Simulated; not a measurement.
# ReScSr2O6, LDA +U with spin-orbit coupling: a self-consistent calculation at fixed positions

Program: an electronic-structure code (development build), plane waves with its own PAW datasets. The cell is a known structure type with other elements put in, at an estimated volume. It was generated, and needn't be a real material.

## Input

Lengths are in Å, energies in eV and positions fractional. Keys for the starting density, mixing and convergence are left out.

```yaml
crystal:
  lattice:
    - [0.0, 4.06452115, 4.06452115]
    - [4.06452115, 0.0, 4.06452115]
    - [4.06452115, 4.06452115, 0.0]
  atoms:
    - { symbol: Re, position: [0.0, 0.0, 0.0] }
    - { symbol: Sc, position: [0.5, 0.5, 0.5] }
    - { symbol: Sr, position: [0.25, 0.25, 0.25] }
    - { symbol: Sr, position: [0.75, 0.75, 0.75] }
    - { symbol: O, position: [0.760793329, 0.239206671, 0.239206671] }
    - { symbol: O, position: [0.239206671, 0.760793329, 0.760793329] }
    - { symbol: O, position: [0.239206671, 0.760793329, 0.239206671] }
    - { symbol: O, position: [0.760793329, 0.239206671, 0.760793329] }
    - { symbol: O, position: [0.239206671, 0.239206671, 0.760793329] }
    - { symbol: O, position: [0.760793329, 0.760793329, 0.239206671] }
kpoints:
  mp_grid: { grid: [4, 4, 4], shift: [0.0, 0.0, 0.0] }
magnetization:
  noncollinear: true
  spin_orbit: true
scf:
  occupations: { method: fermi_dirac, width: 0.0708 }
hamiltonian:
  pseudopotentials: { kind: paw_fr }
  xc: lda
  hubbard:
    projectors: all-electron-ortho-atomic
    sites: [{ species: Re, l: d, u_eff: 1.95 }]
basis:
  ecutwfc: 420
```

## Result

- Free energy: -22954.2643 eV per cell, -2295.4264 eV per atom (its zero depends on the PAW datasets)
- Energy extrapolated to zero smearing: -22954.2308 eV per cell
- Valence electrons: 82
- k-points at the start of the run: 8
- Spin: spinor wavefunctions, with every site's spin moment under 0.01 μB

Electrons near each atom are the smooth valence density's integral over a sphere (radii in Å: Re 1.40, Sc 1.40, Sr 1.40, O 0.95). The spheres may overlap, only waves up to 11 Å⁻¹ are summed, and the values aren't ionic charges.

| Atom | Electrons |
|---|---|
| Re 1 | 14.58 |
| Sc 2 | 10.07 |
| Sr 3 | 7.98 |
| Sr 4 | 7.98 |
| O 5 | 5.69 |
| O 6 | 5.69 |
| O 7 | 5.69 |
| O 8 | 5.69 |
| O 9 | 5.69 |
| O 10 | 5.69 |

Eigenvalues of the Hubbard occupation matrices (spin and orbital together):

- Re 1 5d: 0.37 0.37 0.40 0.40 0.40 0.40 0.66 0.66 0.66 0.66

Long-wave Fourier components of the smooth valence density, as the integral over the cell of the density times exp(-iG·r), in electrons:

| h k l | d, Å | Re | Im |
|---|---|---|---|
| 0 0 1 | 4.693 | 5.03 | 0.00 |
| 0 1 0 | 4.693 | 5.03 | 0.00 |
| 1 0 0 | 4.693 | 5.03 | 0.00 |
| 1 1 1 | 4.693 | 5.03 | 0.00 |
| 0 1 1 | 4.064 | 16.2 | 0.00 |
| 1 0 1 | 4.064 | 16.2 | 0.00 |
| 1 1 0 | 4.064 | 16.2 | 0.00 |
| 0 1 -1 | 2.874 | 13.9 | 0.00 |
| 1 0 -1 | 2.874 | 13.9 | 0.00 |
| 1 1 2 | 2.874 | 13.9 | 0.00 |
| 1 2 1 | 2.874 | 13.9 | 0.00 |
| 1 -1 0 | 2.874 | 13.9 | 0.00 |
| 2 1 1 | 2.874 | 13.9 | 0.00 |
| 0 1 2 | 2.451 | 0.61 | 0.00 |

A later search on this cell and these settings reached a lower state, so the state above isn't the ground state.
